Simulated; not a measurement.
# Sr6Ga2N6, a composed functional: a self-consistent calculation at fixed positions

Program: an electronic-structure code (development build), plane waves with its own PAW datasets. The cell is a known structure type with other elements put in, at an estimated volume, with no exact symmetry. It was generated, and needn't be a real material.

## Input

Lengths are in Å, energies in eV and positions fractional. Keys for the starting density, mixing and convergence are left out.

```yaml
crystal:
  lattice:
    - [7.24602707, -0.06972126, -0.08483649]
    - [-3.68339334, 6.84796602, 0.26702726]
    - [-0.06051769, 0.18501024, 5.2189714]
  atoms:
    - { symbol: Sr, position: [0.360536, 0.25528, 0.256653] }
    - { symbol: Sr, position: [0.066749, 0.348657, 0.741254] }
    - { symbol: Sr, position: [0.712501, 0.080359, 0.241618] }
    - { symbol: Sr, position: [0.623664, 0.700574, 0.794392] }
    - { symbol: Sr, position: [0.918755, 0.641241, 0.25474] }
    - { symbol: Sr, position: [0.261663, 0.909589, 0.762214] }
    - { symbol: Ga, position: [0.317281, 0.65787, 0.27632] }
    - { symbol: Ga, position: [0.673535, 0.34529, 0.732224] }
    - { symbol: "N", position: [0.09515, 0.416813, 0.271624] }
    - { symbol: "N", position: [0.701723, 0.092056, 0.719407] }
    - { symbol: "N", position: [0.568482, 0.701973, 0.247971] }
    - { symbol: "N", position: [0.915852, 0.600723, 0.746327] }
    - { symbol: "N", position: [0.29755, 0.911662, 0.272595] }
    - { symbol: "N", position: [0.356233, 0.308547, 0.773608] }
kpoints:
  mp_grid: { grid: [3, 3, 4], shift: [0.5, 0.5, 0.0] }
magnetization:
  spin_polarized: false
scf:
  occupations: { method: fermi_dirac, width: 0.0556 }
  lower_state_search: "off"
hamiltonian:
  pseudopotentials: { kind: paw }
  xc: { exchange: rpw86, correlation: pbe }
basis:
  ecutwfc: 420
```

## Result

- Free energy: -31455.2808 eV per cell, -2246.8058 eV per atom (its zero depends on the PAW datasets)
- Energy extrapolated to zero smearing: -31455.2807 eV per cell
- Valence electrons: 116
- k-points at the start of the run: 19
- Spin: not polarised

Electrons near each atom are the smooth valence density's integral over a sphere (radii in Å: Sr 1.40, Ga 1.40, N 1.02). The spheres may overlap, only waves up to 11 Å⁻¹ are summed, and the values aren't ionic charges.

| Atom | Electrons |
|---|---|
| Sr 1 | 8.16 |
| Sr 2 | 8.34 |
| Sr 3 | 8.16 |
| Sr 4 | 8.18 |
| Sr 5 | 8.21 |
| Sr 6 | 8.14 |
| Ga 7 | 13.48 |
| Ga 8 | 12.46 |
| N 9 | 4.87 |
| N 10 | 4.71 |
| N 11 | 4.97 |
| N 12 | 4.80 |
| N 13 | 4.78 |
| N 14 | 4.72 |

Long-wave Fourier components of the smooth valence density, as the integral over the cell of the density times exp(-iG·r), in electrons:

| h k l | d, Å | Re | Im |
|---|---|---|---|
| 0 1 0 | 6.800 | -15.0 | 0.28 |
| 1 -1 0 | 6.440 | -15.2 | -0.20 |
| 1 0 0 | 6.348 | -11.3 | -2.49 |
| 0 0 1 | 5.209 | -2.63 | -0.30 |
| 0 1 1 | 4.278 | 18.2 | -0.40 |
| 1 -1 -1 | 4.157 | -10.8 | -3.14 |
| 1 0 1 | 4.051 | -18.2 | 3.28 |
| 0 1 -1 | 4.006 | -15.6 | 3.30 |
| 1 0 -1 | 4.003 | 16.1 | -0.46 |
| 1 -1 1 | 3.951 | 19.4 | 2.16 |
| 1 -2 0 | 3.873 | -2.75 | -0.01 |
| 1 1 0 | 3.813 | -2.67 | -1.23 |
| 2 -1 0 | 3.622 | -5.39 | -3.01 |
| 0 2 0 | 3.400 | -14.4 | -2.41 |

This state isn't known to be the ground state.
